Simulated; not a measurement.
# Os2As4, r2SCAN: a self-consistent calculation at fixed positions

Program: an electronic-structure code (development build), plane waves with its own PAW datasets. The cell is a known structure type with other elements put in, at an estimated volume. It was generated, and needn't be a real material.

## Input

Lengths are in Å, energies in eV and positions fractional. Keys for the starting density, mixing and convergence are left out.

```yaml
crystal:
  lattice:
    - [5.457304, 0.0, 0.0]
    - [0.0, 6.15393, 0.0]
    - [0.0, 0.0, 2.944946]
  atoms:
    - { symbol: Os, position: [0.0, 0.0, 0.0] }
    - { symbol: Os, position: [0.5, 0.5, 0.5] }
    - { symbol: As, position: [0.18045, 0.35889, 0.0] }
    - { symbol: As, position: [0.81955, 0.64111, 0.0] }
    - { symbol: As, position: [0.68045, 0.14111, 0.5] }
    - { symbol: As, position: [0.31955, 0.85889, 0.5] }
kpoints:
  mp_grid: { grid: [4, 3, 6], shift: [0.0, 0.5, 0.0] }
magnetization:
  spin_polarized: false
scf:
  occupations: { method: fermi_dirac }
  lower_state_search: "off"
hamiltonian:
  pseudopotentials: { kind: paw }
  xc: r2scan
basis:
  ecutwfc: 500
```

## Result

- Free energy: -42254.9802 eV per cell, -7042.4967 eV per atom (its zero depends on the PAW datasets)
- Energy extrapolated to zero smearing: -42254.9794 eV per cell
- Valence electrons: 92
- k-points at the start of the run: 24
- Spin: not polarised

Electrons near each atom are the smooth valence density's integral over a sphere (radii in Å: Os 1.40, As 1.40). The spheres may overlap, only waves up to 11 Å⁻¹ are summed, and the values aren't ionic charges.

| Atom | Electrons |
|---|---|
| Os 1 | 15.31 |
| Os 2 | 15.31 |
| As 3 | 14.43 |
| As 4 | 14.43 |
| As 5 | 14.43 |
| As 6 | 14.43 |

Long-wave Fourier components of the smooth valence density, as its integral over the cell times exp(-iG·r), in electrons:

| h k l | d, Å | Re | Im |
|---|---|---|---|
| 1 1 0 | 4.083 | 10.7 | 0.00 |
| 1 -1 0 | 4.083 | 10.7 | 0.00 |
| 0 2 0 | 3.077 | 10.5 | 0.00 |
| 2 0 0 | 2.729 | -7.75 | 0.00 |
| 1 2 0 | 2.680 | 32.7 | 0.00 |
| 1 -2 0 | 2.680 | -32.7 | 0.00 |
| 0 1 1 | 2.656 | -7.35 | 0.00 |
| 0 1 -1 | 2.656 | -7.35 | 0.00 |
| 1 0 1 | 2.592 | 31.0 | 0.00 |
| 1 0 -1 | 2.592 | 31.0 | 0.00 |
| 2 1 0 | 2.494 | -20.8 | 0.00 |
| 2 -1 0 | 2.494 | 20.8 | 0.00 |
| 1 1 1 | 2.389 | -23.8 | 0.00 |
| 1 1 -1 | 2.389 | -23.8 | 0.00 |

This state isn't known to be the ground state.
